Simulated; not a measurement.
# CaSnB2Br6, a composed functional: a self-consistent calculation at fixed positions

Program: an electronic-structure code (development build), plane waves with its own PAW datasets. The cell is a known structure type with other elements put in, at an estimated volume. It was generated, and needn't be a real material.

## Input

Lengths are in Å, energies in eV and positions fractional. Keys for the starting density, mixing and convergence are left out.

```yaml
crystal:
  lattice:
    - [3.169915, 5.490452, 0.0]
    - [-3.169915, 5.490452, 0.0]
    - [-3.169915, 1.830146, 6.994954]
  atoms:
    - { symbol: Ca, position: [0.0, 0.0, 0.0] }
    - { symbol: Sn, position: [0.5, 0.0, 0.5] }
    - { symbol: B, position: [0.2395, 0.521, 0.7185] }
    - { symbol: B, position: [0.7605, 0.479, 0.2815] }
    - { symbol: Br, position: [0.508, 0.219, 0.7251] }
    - { symbol: Br, position: [0.273, 0.7829, 0.7251] }
    - { symbol: Br, position: [0.9441, 0.5479, 0.7251] }
    - { symbol: Br, position: [0.492, 0.781, 0.2749] }
    - { symbol: Br, position: [0.727, 0.2171, 0.2749] }
    - { symbol: Br, position: [0.0559, 0.4521, 0.2749] }
kpoints:
  mp_grid: { grid: [4, 4, 3], shift: [0.0, 0.5, 0.0] }
magnetization:
  spin_polarized: false
scf:
  occupations: { method: fermi_dirac }
  lower_state_search: "off"
hamiltonian:
  pseudopotentials: { kind: paw }
  xc: { exchange: r2scan, correlation: pbe }
basis:
  ecutwfc: 500
```

## Result

- Free energy: -24923.6691 eV per cell, -2492.3669 eV per atom (its zero depends on the PAW datasets)
- Energy extrapolated to zero smearing: -24923.6337 eV per cell
- Valence electrons: 72
- k-points at the start of the run: 24
- Spin: not polarised

Electrons near each atom are the smooth valence density's integral over a sphere (radii in Å: Ca 1.40, Sn 1.40, B 1.15, Br 1.40). The spheres may overlap, only waves up to 11 Å⁻¹ are summed, and the values aren't ionic charges.

| Atom | Electrons |
|---|---|
| Ca 1 | 8.32 |
| Sn 2 | 12.41 |
| B 3 | 3.79 |
| B 4 | 3.79 |
| Br 5 | 6.49 |
| Br 6 | 6.49 |
| Br 7 | 6.49 |
| Br 8 | 6.49 |
| Br 9 | 6.49 |
| Br 10 | 6.49 |

Long-wave Fourier components of the smooth valence density, as its integral over the cell times exp(-iG·r), in electrons:

| h k l | d, Å | Re | Im |
|---|---|---|---|
| 0 0 1 | 6.995 | -10.4 | 0.00 |
| 1 0 0 | 5.312 | -5.46 | 0.00 |
| 1 1 0 | 5.312 | -5.46 | 0.00 |
| 0 1 1 | 5.312 | -5.46 | 0.00 |
| 0 1 0 | 4.865 | 8.37 | 0.00 |
| 1 0 -1 | 4.865 | 8.37 | 0.00 |
| 1 1 1 | 4.865 | 8.37 | 0.00 |
| 0 1 2 | 3.793 | 24.6 | 0.00 |
| 1 0 1 | 3.793 | 24.6 | 0.00 |
| 1 1 -1 | 3.793 | 24.6 | 0.00 |
| 0 0 2 | 3.498 | -7.68 | 0.00 |
| 1 1 2 | 3.334 | 0.63 | 0.00 |
| 0 1 -1 | 3.334 | 0.63 | 0.00 |
| 1 0 -2 | 3.334 | 0.63 | 0.00 |

This state isn't known to be the ground state.
